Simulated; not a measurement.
# SrAs4Rh6, a composed functional: a self-consistent calculation at fixed positions

Program: an electronic-structure code (development build), plane waves with its own PAW datasets. The cell is a slab in vacuum. It was generated, and needn't be a real material.

## Input

Lengths are in Å, energies in eV and positions fractional. Keys for the starting density, mixing and convergence are left out.

```yaml
crystal:
  lattice:
    - [8.1033, 0.0, 0.0]
    - [3.093765, -6.479274, 0.0]
    - [0.0, 0.0, 12.555075]
  atoms:
    - { symbol: Sr, position: [0.260767, 0.873718, 0.243465] }
    - { symbol: As, position: [0.261817, 0.154852, 0.065757] }
    - { symbol: As, position: [0.851601, 0.068883, 0.215446] }
    - { symbol: As, position: [0.260257, 0.593082, 0.066065] }
    - { symbol: Rh, position: [0.591541, 0.400669, 0.129241] }
    - { symbol: Rh, position: [0.316627, 0.350091, 0.22564] }
    - { symbol: Rh, position: [0.592097, 0.00965, 0.125458] }
    - { symbol: As, position: [0.738936, 0.628756, 0.073645] }
    - { symbol: Rh, position: [0.978954, 0.709528, 0.173726] }
    - { symbol: Rh, position: [0.427581, 0.79636, 0.012484] }
    - { symbol: Rh, position: [0.974464, 0.313578, 0.165701] }
kpoints:
  mp_grid: { grid: [3, 3, 1], shift: [0.5, 0.5, 0.0] }
magnetization:
  spin_polarized: false
scf:
  occupations: { method: fermi_dirac }
  lower_state_search: "off"
hamiltonian:
  pseudopotentials: { kind: paw }
  xc: { exchange: r2scan, correlation: pbesol }
basis:
  ecutwfc: 500
```

## Result

- Free energy: -61579.1939 eV per cell, -5598.1085 eV per atom (its zero depends on the PAW datasets)
- Energy extrapolated to zero smearing: -61579.0348 eV per cell
- Valence electrons: 172
- k-points at the start of the run: 5
- Spin: not polarised

Electrons near each atom are the smooth valence density's integral over a sphere (radii in Å: Sr 1.40, As 1.40, Rh 1.40). The spheres may overlap, only waves up to 11 Å⁻¹ are summed, and the values aren't ionic charges.

| Atom | Electrons |
|---|---|
| Sr 1 | 8.07 |
| As 2 | 14.18 |
| As 3 | 14.20 |
| As 4 | 14.14 |
| Rh 5 | 16.15 |
| Rh 6 | 16.08 |
| Rh 7 | 16.16 |
| As 8 | 14.22 |
| Rh 9 | 16.23 |
| Rh 10 | 16.26 |
| Rh 11 | 16.22 |

Long-wave Fourier components of the smooth valence density, as its integral over the cell times exp(-iG·r), in electrons:

| h k l | d, Å | Re | Im |
|---|---|---|---|
| 0 0 1 | 12.555 | 101 | -112 |
| 1 0 0 | 7.312 | -10.7 | -10.4 |
| 0 1 0 | 6.479 | -6.68 | -0.95 |
| 1 1 0 | 6.411 | -7.00 | 2.06 |
| 1 0 1 | 6.319 | -19.2 | -12.9 |
| 1 0 -1 | 6.319 | -18.1 | 1.20 |
| 0 0 2 | 6.277 | -10.5 | -100 |
| 0 1 1 | 5.758 | -22.0 | 13.0 |
| 0 1 -1 | 5.758 | 5.86 | 6.43 |
| 1 1 1 | 5.710 | 6.27 | -9.10 |
| 1 1 -1 | 5.710 | -25.4 | -12.7 |
| 1 0 2 | 4.763 | -20.2 | -5.29 |
| 1 0 -2 | 4.763 | -37.7 | -10.8 |
| 0 1 2 | 4.508 | -12.6 | 36.1 |

This state isn't known to be the ground state.
